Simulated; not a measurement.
# W2Co6, a composed functional: a self-consistent calculation at fixed positions

Program: an electronic-structure code (development build), plane waves with its own PAW datasets. The cell is a known structure type with other elements put in, at an estimated volume. It was generated, and needn't be a real material.

## Input

Lengths are in Å, energies in eV and positions fractional. Keys for the starting density, mixing and convergence are left out.

```yaml
crystal:
  lattice:
    - [2.195128, 3.802071, 0.0]
    - [-2.195128, 3.802071, 0.0]
    - [0.0, 0.0, 4.193478]
  atoms:
    - { symbol: W, position: [0.3333, 0.3334, 0.25] }
    - { symbol: W, position: [0.6666, 0.6667, 0.75] }
    - { symbol: Co, position: [0.833, 0.833, 0.25] }
    - { symbol: Co, position: [0.167, 0.666, 0.75] }
    - { symbol: Co, position: [0.334, 0.833, 0.25] }
    - { symbol: Co, position: [0.167, 0.167, 0.75] }
    - { symbol: Co, position: [0.833, 0.334, 0.25] }
    - { symbol: Co, position: [0.666, 0.167, 0.75] }
kpoints:
  mp_grid: { grid: [5, 5, 4], shift: [0.0, 0.0, 0.5] }
magnetization:
  spin_polarized: false
scf:
  occupations: { method: methfessel_paxton, width: 0.0374 }
  lower_state_search: "off"
hamiltonian:
  pseudopotentials: { kind: paw }
  xc: { exchange: slater, correlation: lda }
basis:
  ecutwfc: 420
```

## Result

- Free energy: -50629.0223 eV per cell, -6328.6278 eV per atom (its zero depends on the PAW datasets)
- Energy extrapolated to zero smearing: -50629.0225 eV per cell
- Valence electrons: 130
- k-points at the start of the run: 18
- Spin: not polarised

Electrons near each atom are the smooth valence density's integral over a sphere (radii in Å: W 1.40, Co 1.39). The spheres may overlap, only waves up to 11 Å⁻¹ are summed, and the values aren't ionic charges.

| Atom | Electrons |
|---|---|
| W 1 | 14.10 |
| W 2 | 14.10 |
| Co 3 | 18.82 |
| Co 4 | 18.82 |
| Co 5 | 18.82 |
| Co 6 | 18.82 |
| Co 7 | 18.82 |
| Co 8 | 18.82 |

Long-wave Fourier components of the smooth valence density, as its integral over the cell times exp(-iG·r), in electrons:

| h k l | d, Å | Re | Im |
|---|---|---|---|
| 0 1 0 | 3.802 | 4.56 | 0.00 |
| 1 0 0 | 3.802 | 4.56 | 0.00 |
| 1 1 0 | 3.802 | 4.56 | 0.00 |
| 0 1 1 | 2.817 | 9.46 | 0.00 |
| 0 1 -1 | 2.817 | -9.46 | 0.00 |
| 1 0 1 | 2.817 | 9.46 | 0.00 |
| 1 0 -1 | 2.817 | -9.46 | 0.00 |
| 1 1 1 | 2.817 | -9.46 | 0.00 |
| 1 1 -1 | 2.817 | 9.46 | 0.00 |
| 1 -1 0 | 2.195 | -11.3 | 0.01 |
| 1 2 0 | 2.195 | -11.3 | 0.00 |
| 2 1 0 | 2.195 | -11.3 | 0.00 |
| 0 0 2 | 2.097 | -68.5 | 0.00 |
| 0 2 0 | 1.901 | -30.8 | 0.00 |

This state isn't known to be the ground state.
